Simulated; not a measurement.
# WBr6Rb2, r2SCAN: a self-consistent calculation at fixed positions

Program: an electronic-structure code (development build), plane waves with its own PAW datasets. The cell is a known structure type with other elements put in, at an estimated volume. It was generated, and needn't be a real material.

## Input

Lengths are in Å, energies in eV and positions fractional. Keys for the starting density, mixing and convergence are left out.

```yaml
crystal:
  lattice:
    - [0.0, 5.25546747, 5.25546747]
    - [5.25546747, 0.0, 5.25546747]
    - [5.25546747, 5.25546747, 0.0]
  atoms:
    - { symbol: W, position: [0.0, 0.0, 0.0] }
    - { symbol: Br, position: [0.76322, 0.23678, 0.23678] }
    - { symbol: Br, position: [0.23678, 0.76322, 0.23678] }
    - { symbol: Br, position: [0.23678, 0.76322, 0.76322] }
    - { symbol: Br, position: [0.76322, 0.23678, 0.76322] }
    - { symbol: Br, position: [0.23678, 0.23678, 0.76322] }
    - { symbol: Br, position: [0.76322, 0.76322, 0.23678] }
    - { symbol: Rb, position: [0.25, 0.25, 0.25] }
    - { symbol: Rb, position: [0.75, 0.75, 0.75] }
kpoints:
  mp_grid: { grid: [3, 3, 3], shift: [0.0, 0.0, 0.0] }
magnetization:
  spin_polarized: false
scf:
  occupations: { method: gaussian, width: 0.0999 }
  lower_state_search: "off"
hamiltonian:
  pseudopotentials: { kind: paw }
  xc: r2scan
basis:
  ecutwfc: 500
```

## Result

- Free energy: -33721.0905 eV per cell, -3746.7878 eV per atom (its zero depends on the PAW datasets)
- Energy extrapolated to zero smearing: -33721.0585 eV per cell
- Valence electrons: 74
- k-points at the start of the run: 4
- Spin: not polarised

Electrons near each atom are the smooth valence density's integral over a sphere (radii in Å: W 1.40, Br 1.40, Rb 1.40). The spheres may overlap, only waves up to 11 Å⁻¹ are summed, and the values aren't ionic charges.

| Atom | Electrons |
|---|---|
| W 1 | 12.40 |
| Br 2 | 6.17 |
| Br 3 | 6.17 |
| Br 4 | 6.17 |
| Br 5 | 6.17 |
| Br 6 | 6.17 |
| Br 7 | 6.17 |
| Rb 8 | 7.44 |
| Rb 9 | 7.44 |

Long-wave Fourier components of the smooth valence density, as its integral over the cell times exp(-iG·r), in electrons:

| h k l | d, Å | Re | Im |
|---|---|---|---|
| 0 0 1 | 6.069 | 14.4 | 0.00 |
| 0 1 0 | 6.069 | 14.4 | 0.00 |
| 1 0 0 | 6.069 | 14.4 | 0.00 |
| 1 1 1 | 6.069 | 14.4 | 0.00 |
| 0 1 1 | 5.255 | 8.40 | 0.00 |
| 1 0 1 | 5.255 | 8.40 | 0.00 |
| 1 1 0 | 5.255 | 8.40 | 0.00 |
| 0 1 -1 | 3.716 | 11.5 | 0.00 |
| 1 0 -1 | 3.716 | 11.5 | 0.00 |
| 1 1 2 | 3.716 | 11.5 | 0.00 |
| 1 2 1 | 3.716 | 11.5 | 0.00 |
| 1 -1 0 | 3.716 | 11.5 | 0.00 |
| 2 1 1 | 3.716 | 11.5 | 0.00 |
| 0 1 2 | 3.169 | 7.16 | 0.00 |

This state isn't known to be the ground state.
